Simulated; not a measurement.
# Ge2Ag2La2, PBE0: a self-consistent calculation at fixed positions

Program: an electronic-structure code (development build), plane waves with its own PAW datasets. The cell is strained, with displaced atoms. It was generated, and needn't be a real material.

## Input

Lengths are in Å, energies in eV and positions fractional. Keys for the starting density, mixing and convergence are left out.

```yaml
crystal:
  lattice:
    - [2.273391, 3.948166, 0.000443]
    - [-2.268697, 3.945456, 0.001822]
    - [-0.002388, 0.002266, 7.900609]
  atoms:
    - { symbol: Ge, position: [0.34108, 0.371945, 0.462892] }
    - { symbol: Ge, position: [0.68031, 0.627638, 0.93041] }
    - { symbol: Ag, position: [0.343856, 0.337552, 0.988518] }
    - { symbol: Ag, position: [0.708124, 0.650476, 0.522866] }
    - { symbol: La, position: [0.986373, 0.998262, 0.234317] }
    - { symbol: La, position: [0.924673, 0.996799, 0.751512] }
kpoints:
  mp_grid: { grid: [3, 3, 1], shift: [0, 0, 0] }
magnetization:
  spin_polarized: false
scf:
  occupations: { method: fermi_dirac }
hamiltonian:
  pseudopotentials: { kind: paw }
  xc: pbe0
basis:
  ecutwfc: 420
```

## Result

The hybrid ran on the mesh above. Its free energy and density were then corrected to a 5×5×3 mesh, by adding the change that a PBE run showed between the two meshes.

- Free energy: -36288.3163 eV per cell, -6048.0527 eV per atom (its zero depends on the PAW datasets)
- Valence electrons: 88
- k-points at the start of the run: 5
- Spin: not polarised

Electrons near each atom are the smooth valence density's integral over a sphere (radii in Å: Ge 1.40, Ag 1.40, La 1.40). The spheres may overlap, only waves up to 11 Å⁻¹ are summed, and the values aren't ionic charges.

| Atom | Electrons |
|---|---|
| Ge 1 | 12.99 |
| Ge 2 | 13.11 |
| Ag 3 | 18.28 |
| Ag 4 | 18.25 |
| La 5 | 8.10 |
| La 6 | 8.25 |

Long-wave Fourier components of the smooth valence density, as the integral over the cell of the density times exp(-iG·r), in electrons:

| h k l | d, Å | Re | Im |
|---|---|---|---|
| 0 0 1 | 7.901 | 0.22 | 6.45 |
| 0 0 2 | 3.950 | 34.5 | 10.6 |
| 1 1 0 | 3.947 | -11.3 | 5.80 |
| 1 0 0 | 3.939 | -12.0 | 5.93 |
| 0 1 0 | 3.935 | -20.4 | -0.47 |
| 1 1 1 | 3.532 | 7.80 | 1.26 |
| 1 1 -1 | 3.530 | -2.98 | 7.82 |
| 1 0 -1 | 3.525 | 7.08 | -5.50 |
| 1 0 1 | 3.525 | -11.3 | -9.65 |
| 0 1 1 | 3.523 | -4.04 | -11.9 |
| 0 1 -1 | 3.521 | 7.68 | -5.80 |
| 1 1 2 | 2.793 | -24.2 | -0.31 |
| 1 1 -2 | 2.791 | -21.0 | 5.13 |
| 1 0 -2 | 2.790 | -24.7 | 3.85 |

This state isn't known to be the ground state.
